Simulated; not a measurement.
# S4C4N4Ag4, PBE: a self-consistent calculation at fixed positions

Program: an electronic-structure code (development build), plane waves with its own PAW datasets. The cell is strained, with displaced atoms. It was generated, and needn't be a real material.

## Input

Lengths are in Å, energies in eV and positions fractional. Keys for the starting density, mixing and convergence are left out.

```yaml
crystal:
  lattice:
    - [4.096467, -0.002991, -0.003491]
    - [-0.005159, 7.071082, -0.0028]
    - [-0.009591, -0.00446, 11.265369]
  atoms:
    - { symbol: S, position: [0.996752, 0.520286, 0.241335] }
    - { symbol: S, position: [0.50722, 0.970839, 0.735619] }
    - { symbol: S, position: [0.005122, 0.480754, 0.75968] }
    - { symbol: S, position: [0.502468, 0.018308, 0.260016] }
    - { symbol: C, position: [0.99733, 0.651078, 0.109238] }
    - { symbol: C, position: [0.50512, 0.840701, 0.60866] }
    - { symbol: C, position: [0.996948, 0.346305, 0.892727] }
    - { symbol: C, position: [0.495574, 0.157362, 0.393975] }
    - { symbol: "N", position: [0.000743, 0.762545, 0.028554] }
    - { symbol: "N", position: [0.494904, 0.743482, 0.530947] }
    - { symbol: "N", position: [0.005895, 0.248482, 0.973344] }
    - { symbol: "N", position: [0.491805, 0.255045, 0.471426] }
    - { symbol: Ag, position: [0.993588, 0.173594, 0.143558] }
    - { symbol: Ag, position: [0.500971, 0.333209, 0.643297] }
    - { symbol: Ag, position: [0.987135, 0.831993, 0.858608] }
    - { symbol: Ag, position: [0.496935, 0.675709, 0.355922] }
kpoints:
  mp_grid: { grid: [5, 3, 2], shift: [0.5, 0.5, 0.5] }
magnetization:
  spin_polarized: false
scf:
  occupations: { method: fermi_dirac }
  lower_state_search: "off"
hamiltonian:
  pseudopotentials: { kind: paw }
  xc: pbe
basis:
  ecutwfc: 420
```

## Result

- Free energy: -36504.6334 eV per cell, -2281.5396 eV per atom (its zero depends on the PAW datasets)
- Energy extrapolated to zero smearing: -36504.6334 eV per cell
- Valence electrons: 136
- k-points at the start of the run: 15
- Spin: not polarised

Electrons near each atom are the smooth valence density's integral over a sphere (radii in Å: S 1.32, C 1.06, N 1.02, Ag 1.40). The spheres may overlap, only waves up to 11 Å⁻¹ are summed, and the values aren't ionic charges.

| Atom | Electrons |
|---|---|
| S 1 | 5.49 |
| S 2 | 5.58 |
| S 3 | 5.46 |
| S 4 | 5.43 |
| C 5 | 4.57 |
| C 6 | 5.01 |
| C 7 | 4.79 |
| C 8 | 4.89 |
| N 9 | 5.30 |
| N 10 | 5.51 |
| N 11 | 5.44 |
| N 12 | 5.51 |
| Ag 13 | 18.12 |
| Ag 14 | 18.10 |
| Ag 15 | 18.13 |
| Ag 16 | 18.10 |

Long-wave Fourier components of the smooth valence density, as its integral over the cell times exp(-iG·r), in electrons:

| h k l | d, Å | Re | Im |
|---|---|---|---|
| 0 0 1 | 11.265 | 0.01 | -0.20 |
| 0 1 0 | 7.071 | -0.09 | 0.54 |
| 0 1 -1 | 5.991 | 13.8 | 0.04 |
| 0 1 1 | 5.987 | 13.3 | -0.71 |
| 0 0 2 | 5.633 | -14.1 | -0.42 |
| 0 1 -2 | 4.407 | 37.7 | -1.30 |
| 0 1 2 | 4.404 | -37.1 | 0.65 |
| 1 0 0 | 4.096 | -0.11 | 1.41 |
| 1 0 -1 | 3.852 | 62.2 | 1.72 |
| 1 0 1 | 3.848 | 60.6 | 1.15 |
| 0 0 3 | 3.755 | 0.77 | 0.82 |
| 1 -1 0 | 3.547 | 9.31 | 2.02 |
| 1 1 0 | 3.542 | 8.24 | 0.17 |
| 0 2 0 | 3.535 | -37.0 | 2.18 |

This state isn't known to be the ground state.
